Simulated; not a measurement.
# GeAuMg, a composed functional: a self-consistent calculation at fixed positions

Program: an electronic-structure code (development build), plane waves with its own PAW datasets. The cell is a known structure type with other elements put in, then strained and with its atoms displaced. It was generated, and needn't be a real material.

## Input

Lengths are in Å, energies in eV and positions fractional. Keys for the starting density, mixing and convergence are left out.

```yaml
crystal:
  lattice:
    - [0.106552, 2.95432, 2.917857]
    - [3.23618, -0.033525, 3.057934]
    - [3.13058, 2.988797, 0.072075]
  atoms:
    - { symbol: Ge, position: [0.035553, 0.006262, 0.95473] }
    - { symbol: Au, position: [0.238345, 0.253126, 0.275072] }
    - { symbol: Mg, position: [0.476632, 0.48888, 0.519537] }
kpoints:
  mp_grid: { grid: [5, 5, 5], shift: [0.5, 0.5, 0.0] }
magnetization:
  spin_polarized: false
scf:
  occupations: { method: fermi_dirac }
  lower_state_search: "off"
hamiltonian:
  pseudopotentials: { kind: paw }
  xc: { exchange: slater, correlation: pbe }
basis:
  ecutwfc: 420
```

## Result

- Free energy: -18842.4609 eV per cell, -6280.8203 eV per atom (its zero depends on the PAW datasets)
- Energy extrapolated to zero smearing: -18842.4430 eV per cell
- Valence electrons: 43
- k-points at the start of the run: 63
- Spin: not polarised

Electrons near each atom are the smooth valence density's integral over a sphere (radii in Å: Ge 1.40, Au 1.40, Mg 1.40). The spheres may overlap, only waves up to 11 Å⁻¹ are summed, and the values aren't ionic charges.

| Atom | Electrons |
|---|---|
| Ge 1 | 13.11 |
| Au 2 | 18.16 |
| Mg 3 | 9.29 |

Long-wave Fourier components of the smooth valence density, as its integral over the cell times exp(-iG·r), in electrons:

| h k l | d, Å | Re | Im |
|---|---|---|---|
| 0 1 0 | 3.594 | 2.68 | -14.3 |
| 1 1 1 | 3.539 | 4.33 | 12.7 |
| 0 0 1 | 3.433 | 0.42 | -8.97 |
| 1 0 0 | 3.379 | 3.58 | -16.1 |
| 0 1 1 | 3.124 | 4.87 | 4.16 |
| 1 0 1 | 2.988 | 5.08 | 1.72 |
| 1 1 0 | 2.946 | 4.60 | -1.58 |
| 1 2 1 | 2.222 | 22.0 | -0.15 |
| 1 1 2 | 2.161 | 20.9 | 0.09 |
| 1 -1 0 | 2.158 | 21.4 | -0.23 |
| 0 1 -1 | 2.122 | 20.6 | -0.21 |
| 2 1 1 | 2.074 | 20.4 | -0.33 |
| 1 0 -1 | 2.072 | 19.3 | -0.37 |
| 0 2 1 | 1.907 | 2.57 | 7.54 |

This state isn't known to be the ground state.
